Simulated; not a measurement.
# As3Se2Zr2, r2SCAN: a self-consistent calculation at fixed positions

Program: an electronic-structure code (development build), plane waves with its own PAW datasets. The cell is a crystal's, with a point defect. It was generated, and needn't be a real material.

## Input

Lengths are in Å, energies in eV and positions fractional. Keys for the starting density, mixing and convergence are left out.

```yaml
crystal:
  lattice:
    - [3.891919, 0.043329, 0.108871]
    - [0.043329, 4.006041, -0.06773]
    - [0.228926, -0.142418, 8.249652]
  atoms:
    - { symbol: As, position: [0.000695, 0.017342, 0.999012] }
    - { symbol: As, position: [0.511757, 0.516028, 0.973586] }
    - { symbol: Se, position: [0.484039, 0.941625, 0.623653] }
    - { symbol: Se, position: [0.012711, 0.549176, 0.381798] }
    - { symbol: Zr, position: [0.529037, 0.005153, 0.305234] }
    - { symbol: Zr, position: [0.968226, 0.52699, 0.73107] }
    - { symbol: As, position: [0.458106, 0.066289, 0.888675] }
kpoints:
  mp_grid: { grid: [5, 5, 3], shift: [0.5, 0.5, 0.0] }
magnetization:
  spin_polarized: false
scf:
  occupations: { method: fermi_dirac, width: 0.0373 }
  lower_state_search: "off"
hamiltonian:
  pseudopotentials: { kind: paw }
  xc: r2scan
basis:
  ecutwfc: 500
```

## Result

- Free energy: -33934.5414 eV per cell, -4847.7916 eV per atom (its zero depends on the PAW datasets)
- Energy extrapolated to zero smearing: -33934.5283 eV per cell
- Valence electrons: 101
- k-points at the start of the run: 38
- Spin: not polarised

Electrons near each atom are the smooth valence density's integral over a sphere (radii in Å: As 1.40, Se 1.40, Zr 1.40). The spheres may overlap, only waves up to 11 Å⁻¹ are summed, and the values aren't ionic charges.

| Atom | Electrons |
|---|---|
| As 1 | 14.94 |
| As 2 | 15.15 |
| Se 3 | 15.51 |
| Se 4 | 15.21 |
| Zr 5 | 9.91 |
| Zr 6 | 10.13 |
| As 7 | 16.02 |

Long-wave Fourier components of the smooth valence density, as its integral over the cell times exp(-iG·r), in electrons:

| h k l | d, Å | Re | Im |
|---|---|---|---|
| 0 0 1 | 8.236 | 12.0 | 12.4 |
| 0 0 2 | 4.118 | 12.9 | 19.0 |
| 0 1 0 | 4.003 | 10.4 | 4.77 |
| 1 0 0 | 3.887 | -11.0 | -1.55 |
| 0 1 -1 | 3.651 | 6.06 | -16.4 |
| 1 0 1 | 3.594 | -5.10 | -12.4 |
| 0 1 1 | 3.552 | 7.47 | -2.47 |
| 1 0 -1 | 3.441 | -8.34 | 11.4 |
| 0 1 -2 | 2.922 | -2.07 | 8.12 |
| 1 0 2 | 2.909 | 0.13 | 2.14 |
| 1 1 0 | 2.822 | -20.3 | -1.06 |
| 0 1 2 | 2.821 | 6.89 | -10.6 |
| 1 -1 0 | 2.757 | -18.5 | -5.55 |
| 1 0 -2 | 2.750 | -3.00 | -5.60 |

This state isn't known to be the ground state.
